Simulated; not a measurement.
# Ir4Ce2Sn4, PBE: a self-consistent calculation at fixed positions

Program: an electronic-structure code (development build), plane waves with its own PAW datasets. The cell is strained, with displaced atoms. It was generated, and needn't be a real material.

## Input

Lengths are in Å, energies in eV and positions fractional. Keys for the starting density, mixing and convergence are left out.

```yaml
crystal:
  lattice:
    - [4.478666, 0.107358, -0.203127]
    - [0.107358, 4.64378, -0.003071]
    - [-0.453479, -0.006856, 10.113867]
  atoms:
    - { symbol: Ir, position: [0.989189, 0.494593, 0.640342] }
    - { symbol: Ir, position: [0.483724, 0.99245, 0.357661] }
    - { symbol: Ce, position: [0.993576, 0.524261, 0.250381] }
    - { symbol: Ce, position: [0.481733, 0.992599, 0.751333] }
    - { symbol: Sn, position: [0.96951, 0.007199, 0.499769] }
    - { symbol: Sn, position: [0.512511, 0.531355, 0.496641] }
    - { symbol: Ir, position: [0.013108, 0.003328, 0.99396] }
    - { symbol: Ir, position: [0.510915, 0.51573, 0.994696] }
    - { symbol: Sn, position: [0.001932, 0.502209, 0.888004] }
    - { symbol: Sn, position: [0.514226, 0.987117, 0.113844] }
kpoints:
  mp_grid: { grid: [4, 4, 2], shift: [0.0, 0.0, 0.0] }
magnetization:
  spin_polarized: false
scf:
  occupations: { method: fermi_dirac }
  lower_state_search: "off"
hamiltonian:
  pseudopotentials: { kind: paw }
  xc: pbe
basis:
  ecutwfc: 420
```

## Result

- Free energy: -84992.5059 eV per cell, -8499.2506 eV per atom (its zero depends on the PAW datasets)
- Energy extrapolated to zero smearing: -84992.2338 eV per cell
- Valence electrons: 148
- k-points at the start of the run: 20
- Spin: not polarised

Electrons near each atom are the smooth valence density's integral over a sphere (radii in Å: Ir 1.40, Ce 1.40, Sn 1.40). The spheres may overlap, only waves up to 11 Å⁻¹ are summed, and the values aren't ionic charges.

| Atom | Electrons |
|---|---|
| Ir 1 | 16.16 |
| Ir 2 | 16.19 |
| Ce 3 | 9.27 |
| Ce 4 | 9.26 |
| Sn 5 | 12.54 |
| Sn 6 | 12.57 |
| Ir 7 | 16.17 |
| Ir 8 | 16.20 |
| Sn 9 | 12.89 |
| Sn 10 | 12.81 |

Long-wave Fourier components of the smooth valence density, as its integral over the cell times exp(-iG·r), in electrons:

| h k l | d, Å | Re | Im |
|---|---|---|---|
| 0 0 1 | 10.083 | 5.59 | 0.61 |
| 0 0 2 | 5.042 | 31.4 | 2.57 |
| 0 1 0 | 4.640 | 0.30 | 5.45 |
| 1 0 0 | 4.461 | -0.04 | 2.49 |
| 1 0 -1 | 4.223 | -0.10 | -21.7 |
| 0 1 1 | 4.218 | 2.02 | -19.1 |
| 0 1 -1 | 4.212 | -2.07 | 19.2 |
| 1 0 1 | 3.950 | 0.10 | 17.3 |
| 1 0 -2 | 3.501 | -2.54 | 7.43 |
| 0 1 2 | 3.417 | -0.79 | 5.13 |
| 0 1 -2 | 3.411 | 0.13 | -2.74 |
| 0 0 3 | 3.361 | 14.3 | 2.30 |
| 1 1 0 | 3.294 | -10.8 | -6.80 |
| 1 0 2 | 3.201 | 2.93 | -1.36 |

This state isn't known to be the ground state.
